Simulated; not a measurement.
# Te2Pr2, PBE: a self-consistent calculation at fixed positions

Program: an electronic-structure code (development build), plane waves with its own PAW datasets. The cell matches entry 1541614 of the Crystallography Open Database, at 1.018 times its volume per atom.

## Input

Lengths are in Å, energies in eV and positions fractional. Keys for the starting density, mixing and convergence are left out.

```yaml
crystal:
  lattice:
    - [0.0, 6.35894087, 6.35894087]
    - [3.17947043, 0.0, 3.17947043]
    - [3.17947043, 3.17947043, 0.0]
  atoms:
    - { symbol: Te, position: [0.25, 0.5, 0.5] }
    - { symbol: Te, position: [0.75, 0.5, 0.5] }
    - { symbol: Pr, position: [0.0, 0.0, 0.0] }
    - { symbol: Pr, position: [0.5, 0.0, 0.0] }
kpoints:
  mp_grid: { grid: [3, 5, 5], shift: [0.0, 0.5, 0.5] }
magnetization:
  spin_polarized: true
scf:
  occupations: { method: fermi_dirac, width: 0.0114 }
hamiltonian:
  pseudopotentials: { kind: paw }
  xc: pbe
basis:
  ecutwfc: 420
```

## Result

- Free energy: -27835.1955 eV per cell, -6958.7989 eV per atom (its zero depends on the PAW datasets)
- Energy extrapolated to zero smearing: -27835.1933 eV per cell
- Valence electrons: 58
- k-points at the start of the run: 38 (the crystal's symmetry wasn't imposed)
- Spin: collinear
- Total spin moment of the cell: about 5.2 μB

Electrons near each atom are the smooth valence density's integral over a sphere (radii in Å: Te 1.40, Pr 1.40). The spheres may overlap, only waves up to 11 Å⁻¹ are summed, and the values aren't ionic charges. The spin moments are the program's own, from other spheres that don't overlap.

| Atom | Electrons | Spin moment, μB |
|---|---|---|
| Te 1 | 14.27 | -0.03 |
| Te 2 | 14.27 | -0.03 |
| Pr 3 | 10.47 | 2.39 |
| Pr 4 | 10.47 | 2.39 |

Long-wave Fourier components of the smooth valence density, as its integral over the cell times exp(-iG·r), in electrons:

| h k l | d, Å | Re | Im |
|---|---|---|---|
| 2 0 0 | 3.671 | -7.65 | 0.00 |
| 2 1 1 | 3.671 | -7.64 | 0.00 |
| 0 0 1 | 3.671 | -7.65 | 0.00 |
| 0 1 0 | 3.671 | -7.65 | 0.00 |
| 2 0 1 | 3.179 | 32.0 | 0.00 |
| 2 1 0 | 3.179 | 32.0 | 0.00 |
| 0 1 1 | 3.179 | 32.0 | 0.00 |
| 4 1 1 | 2.248 | 20.7 | 0.00 |
| 2 0 -1 | 2.248 | 20.7 | 0.00 |
| 2 -1 0 | 2.248 | 20.7 | 0.00 |
| 0 1 -1 | 2.248 | 20.7 | 0.00 |
| 2 1 2 | 2.248 | 20.7 | 0.00 |
| 2 2 1 | 2.248 | 20.7 | 0.00 |
| 4 0 1 | 1.917 | -6.71 | 0.00 |

This state isn't known to be the ground state. An open f shell has many self-consistent states, and a run often ends in a higher one.
